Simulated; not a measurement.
# Ce3Pd3Cd3, PBE: a self-consistent calculation at fixed positions

Program: an electronic-structure code (development build), plane waves with its own PAW datasets. The cell is a known structure type with other elements put in, then strained and with its atoms displaced. It was generated, and needn't be a real material.

## Input

Lengths are in Å, energies in eV and positions fractional. Keys for the starting density, mixing and convergence are left out.

```yaml
crystal:
  lattice:
    - [4.024043, 6.970573, 0.064999]
    - [-3.983159, 6.946969, 0.006138]
    - [0.031481, 0.021966, 4.351483]
  atoms:
    - { symbol: Ce, position: [0.591035, 0.427556, 0.437418] }
    - { symbol: Ce, position: [0.372827, 0.022695, 0.592479] }
    - { symbol: Ce, position: [0.967075, 0.590454, 0.526435] }
    - { symbol: Pd, position: [0.959433, 0.020188, 0.529191] }
    - { symbol: Cd, position: [0.249999, 0.761845, 0.108562] }
    - { symbol: Cd, position: [0.717189, 0.000881, 0.93308] }
    - { symbol: Cd, position: [0.969654, 0.214601, 0.941628] }
    - { symbol: Pd, position: [0.316753, 0.336969, 0.041948] }
    - { symbol: Pd, position: [0.682207, 0.736719, 0.956329] }
kpoints:
  mp_grid: { grid: [3, 3, 4], shift: [0.5, 0.5, 0.5] }
magnetization:
  spin_polarized: false
scf:
  occupations: { method: fermi_dirac }
  lower_state_search: "off"
hamiltonian:
  pseudopotentials: { kind: paw }
  xc: pbe
basis:
  ecutwfc: 420
```

## Result

- Free energy: -65410.4307 eV per cell, -7267.8256 eV per atom (its zero depends on the PAW datasets)
- Energy extrapolated to zero smearing: -65409.9616 eV per cell
- Valence electrons: 150
- k-points at the start of the run: 18
- Spin: not polarised

Electrons near each atom are the smooth valence density's integral over a sphere (radii in Å: Ce 1.40, Pd 1.40, Cd 1.40). The spheres may overlap, only waves up to 11 Å⁻¹ are summed, and the values aren't ionic charges.

| Atom | Electrons |
|---|---|
| Ce 1 | 9.22 |
| Ce 2 | 9.27 |
| Ce 3 | 9.27 |
| Pd 4 | 17.32 |
| Cd 5 | 18.72 |
| Cd 6 | 19.04 |
| Cd 7 | 18.88 |
| Pd 8 | 17.14 |
| Pd 9 | 17.49 |

Long-wave Fourier components of the smooth valence density, as its integral over the cell times exp(-iG·r), in electrons:

| h k l | d, Å | Re | Im |
|---|---|---|---|
| 1 1 0 | 6.958 | 7.44 | 3.82 |
| 1 0 0 | 6.957 | 11.3 | 7.50 |
| 0 1 0 | 6.923 | 22.9 | 0.12 |
| 0 0 1 | 4.351 | 36.6 | 7.48 |
| 2 1 0 | 4.024 | 20.4 | -23.6 |
| 1 2 0 | 4.004 | 14.2 | 0.09 |
| 1 -1 0 | 4.003 | 16.3 | 26.0 |
| 1 0 1 | 3.719 | -30.5 | 7.43 |
| 1 1 1 | 3.706 | -9.10 | -9.30 |
| 0 1 -1 | 3.696 | -5.49 | -14.0 |
| 1 1 -1 | 3.672 | -17.0 | 17.3 |
| 0 1 1 | 3.671 | 9.40 | 16.4 |
| 1 0 -1 | 3.660 | 10.4 | -6.57 |
| 2 2 0 | 3.479 | 17.0 | -16.2 |

This state isn't known to be the ground state.
